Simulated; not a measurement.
# Ti2V2O4, PBE with spin-orbit coupling: a self-consistent calculation at fixed positions

Program: an electronic-structure code (development build), plane waves with its own PAW datasets. The cell is a known structure type with other elements put in, then strained and with its atoms displaced. It was generated, and needn't be a real material.

## Input

Lengths are in Å, energies in eV and positions fractional. Keys for the starting density, mixing and convergence are left out.

```yaml
crystal:
  lattice:
    - [2.697406, 0.002694, 0.000677]
    - [-1.34637, 2.336752, 0.002531]
    - [0.002659, 0.013019, 10.610823]
  atoms:
    - { symbol: Ti, position: [0.328243, 0.683469, 0.246568], spin: 1, spin_axis: [0.00025, 0.00123, 1.0] }
    - { symbol: Ti, position: [0.669255, 0.330045, 0.748414], spin: -1, spin_axis: [0.00025, 0.00123, 1.0] }
    - { symbol: V, position: [0.98204, 0.987002, 0.998165], spin: 2, spin_axis: [0.00025, 0.00123, 1.0] }
    - { symbol: V, position: [0.982351, 0.996542, 0.499228], spin: -2, spin_axis: [0.00025, 0.00123, 1.0] }
    - { symbol: O, position: [0.318677, 0.645864, 0.069961] }
    - { symbol: O, position: [0.67118, 0.351746, 0.563668] }
    - { symbol: O, position: [0.33466, 0.666206, 0.418641] }
    - { symbol: O, position: [0.636745, 0.334417, 0.933096] }
kpoints:
  mp_grid: { grid: [8, 8, 2], shift: [0.5, 0.5, 0.5] }
magnetization:
  noncollinear: true
  spin_orbit: true
scf:
  occupations: { method: fermi_dirac }
hamiltonian:
  pseudopotentials: { kind: paw_fr }
  xc: pbe
basis:
  ecutwfc: 420
```

## Result

- Free energy: -13087.5154 eV per cell, -1635.9394 eV per atom (its zero depends on the PAW datasets)
- Energy extrapolated to zero smearing: -13087.4034 eV per cell
- Valence electrons: 74
- k-points at the start of the run: 128
- Spin: spinor wavefunctions
- Total spin moment of the cell: about (0.0, 0.0, 0.1) μB

Electrons near each atom are the smooth valence density's integral over a sphere (radii in Å: Ti 1.40, V 1.40, O 0.95). The spheres may overlap, only waves up to 11 Å⁻¹ are summed, and the values aren't ionic charges. The spin moments are the program's own, under a smooth weight round each atom that overlaps its neighbours', so an atom can show some of a neighbour's spin and they needn't add up to the total.

| Atom | Electrons | Spin moment (x, y, z), μB |
|---|---|---|
| Ti 1 | 12.05 | 0.00, 0.00, -0.02 |
| Ti 2 | 11.66 | 0.00, 0.00, 0.00 |
| V 3 | 16.90 | 0.00, 0.00, 0.43 |
| V 4 | 16.55 | 0.00, 0.00, -0.32 |
| O 5 | 6.23 | 0.00, 0.00, 0.16 |
| O 6 | 6.26 | 0.00, 0.00, -0.14 |
| O 7 | 6.17 | 0.00, 0.00, -0.11 |
| O 8 | 6.27 | 0.00, 0.00, 0.17 |

Long-wave Fourier components of the smooth valence density, as its integral over the cell times exp(-iG·r), in electrons:

| h k l | d, Å | Re | Im |
|---|---|---|---|
| 0 0 1 | 10.611 | 0.28 | -0.59 |
| 0 0 2 | 5.305 | 15.6 | 0.32 |
| 0 0 3 | 3.537 | 0.45 | -0.24 |
| 0 0 4 | 2.653 | 25.6 | 0.98 |
| 1 0 0 | 2.339 | 0.53 | 0.98 |
| 0 1 0 | 2.338 | 0.39 | 0.93 |
| 1 -1 0 | 2.334 | 0.81 | 0.17 |
| 1 0 1 | 2.284 | -15.6 | -0.93 |
| 0 1 1 | 2.284 | 15.1 | 0.14 |
| 1 0 -1 | 2.283 | 14.8 | -0.73 |
| 0 1 -1 | 2.282 | -15.4 | 0.37 |
| 1 -1 -1 | 2.280 | -14.5 | -1.26 |
| 1 -1 1 | 2.280 | 15.1 | 0.85 |
| 0 1 2 | 2.142 | 12.3 | 0.47 |

This state isn't known to be the ground state.
